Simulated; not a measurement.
# Mn3P, r2SCAN: a self-consistent calculation at fixed positions

Program: an electronic-structure code (development build), plane waves with its own PAW datasets. The cell is a known structure type with other elements put in, at an estimated volume. It was generated, and needn't be a real material.

## Input

Lengths are in Å, energies in eV and positions fractional. Keys for the starting density, mixing and convergence are left out.

```yaml
crystal:
  lattice:
    - [3.730454, 0.0, 0.0]
    - [0.0, 3.730454, 0.0]
    - [0.0, 0.0, 3.730454]
  atoms:
    - { symbol: Mn, position: [0.0, 0.5, 0.5] }
    - { symbol: Mn, position: [0.5, 0.0, 0.5] }
    - { symbol: Mn, position: [0.5, 0.5, 0.0] }
    - { symbol: P, position: [0.0, 0.0, 0.0] }
kpoints:
  mp_grid: { grid: [5, 5, 5], shift: [0.5, 0.5, 0.5] }
magnetization:
  spin_polarized: false
scf:
  occupations: { method: fermi_dirac }
  lower_state_search: "off"
hamiltonian:
  pseudopotentials: { kind: paw }
  xc: r2scan
basis:
  ecutwfc: 500
```

## Result

- Free energy: -12468.5994 eV per cell, -3117.1498 eV per atom (its zero depends on the PAW datasets)
- Energy extrapolated to zero smearing: -12468.4155 eV per cell
- Valence electrons: 50
- k-points at the start of the run: 10
- Spin: not polarised

Electrons near each atom are the smooth valence density's integral over a sphere (radii in Å: Mn 1.40, P 1.39). The spheres may overlap, only waves up to 11 Å⁻¹ are summed, and the values aren't ionic charges.

| Atom | Electrons |
|---|---|
| Mn 1 | 14.64 |
| Mn 2 | 14.64 |
| Mn 3 | 14.64 |
| P 4 | 4.67 |

Long-wave Fourier components of the smooth valence density, as the integral over the cell of the density times exp(-iG·r), in electrons:

| h k l | d, Å | Re | Im |
|---|---|---|---|
| 0 0 1 | 3.731 | -9.22 | 0.00 |
| 0 1 0 | 3.731 | -9.22 | 0.00 |
| 1 0 0 | 3.731 | -9.22 | 0.00 |
| 0 1 1 | 2.638 | -8.25 | 0.00 |
| 0 1 -1 | 2.638 | -8.25 | 0.00 |
| 1 0 1 | 2.638 | -8.25 | 0.00 |
| 1 0 -1 | 2.638 | -8.25 | 0.00 |
| 1 1 0 | 2.638 | -8.25 | 0.00 |
| 1 -1 0 | 2.638 | -8.25 | 0.00 |
| 1 1 1 | 2.154 | 24.5 | 0.00 |
| 1 1 -1 | 2.154 | 24.5 | 0.00 |
| 1 -1 1 | 2.154 | 24.5 | 0.00 |
| 1 -1 -1 | 2.154 | 24.5 | 0.00 |
| 0 0 2 | 1.865 | 20.8 | 0.00 |

This state isn't known to be the ground state. Spin polarisation was switched off, and a magnetic state may lie much lower.
